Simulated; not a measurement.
# Sn2Ba2Zn2, r2SCAN: a self-consistent calculation at fixed positions

Program: an electronic-structure code (development build), plane waves with its own PAW datasets. The cell is strained, with displaced atoms. It was generated, and needn't be a real material.

## Input

Lengths are in Å, energies in eV and positions fractional. Keys for the starting density, mixing and convergence are left out.

```yaml
crystal:
  lattice:
    - [2.312397, 4.043575, 0.040949]
    - [-2.302755, 4.038007, 0.055684]
    - [-0.030866, 0.116865, 9.779489]
  atoms:
    - { symbol: Sn, position: [0.323456, 0.362512, 0.270281] }
    - { symbol: Sn, position: [0.62643, 0.691482, 0.719088] }
    - { symbol: Ba, position: [0.037549, 0.01867, 0.030535] }
    - { symbol: Ba, position: [0.897474, 0.061334, 0.487369] }
    - { symbol: Zn, position: [0.323245, 0.363715, 0.742976] }
    - { symbol: Zn, position: [0.634154, 0.672922, 0.200859] }
kpoints:
  mp_grid: { grid: [5, 5, 2], shift: [0.5, 0.5, 0.5] }
magnetization:
  spin_polarized: false
scf:
  occupations: { method: methfessel_paxton, width: 0.1572 }
  lower_state_search: "off"
hamiltonian:
  pseudopotentials: { kind: paw }
  xc: r2scan
basis:
  ecutwfc: 500
```

## Result

- Free energy: -30660.1136 eV per cell, -5110.0189 eV per atom (its zero depends on the PAW datasets)
- Energy extrapolated to zero smearing: -30660.1146 eV per cell
- Valence electrons: 72
- k-points at the start of the run: 25
- Spin: not polarised

Electrons near each atom are the smooth valence density's integral over a sphere (radii in Å: Sn 1.40, Ba 1.40, Zn 1.40). The spheres may overlap, only waves up to 11 Å⁻¹ are summed, and the values aren't ionic charges.

| Atom | Electrons |
|---|---|
| Sn 1 | 12.42 |
| Sn 2 | 12.36 |
| Ba 3 | 7.39 |
| Ba 4 | 7.40 |
| Zn 5 | 11.21 |
| Zn 6 | 11.29 |

Long-wave Fourier components of the smooth valence density, as the integral over the cell of the density times exp(-iG·r), in electrons:

| h k l | d, Å | Re | Im |
|---|---|---|---|
| 0 0 1 | 9.777 | -1.38 | -1.97 |
| 0 0 2 | 4.889 | -27.9 | -9.73 |
| 1 1 0 | 4.040 | -5.38 | -0.51 |
| 1 0 0 | 4.012 | -13.2 | -1.37 |
| 0 1 0 | 4.003 | -11.1 | 0.46 |
| 1 1 1 | 3.766 | 0.56 | -7.25 |
| 0 1 1 | 3.727 | -0.82 | 2.92 |
| 1 0 1 | 3.720 | 0.53 | -3.36 |
| 1 0 -1 | 3.703 | 1.21 | 0.16 |
| 1 1 -1 | 3.703 | -0.05 | -3.50 |
| 0 1 -1 | 3.682 | 2.06 | 3.64 |
| 0 0 3 | 3.259 | 1.56 | -5.72 |
| 1 1 2 | 3.151 | 9.52 | -0.19 |
| 0 1 2 | 3.124 | 32.3 | -0.72 |

This state isn't known to be the ground state.
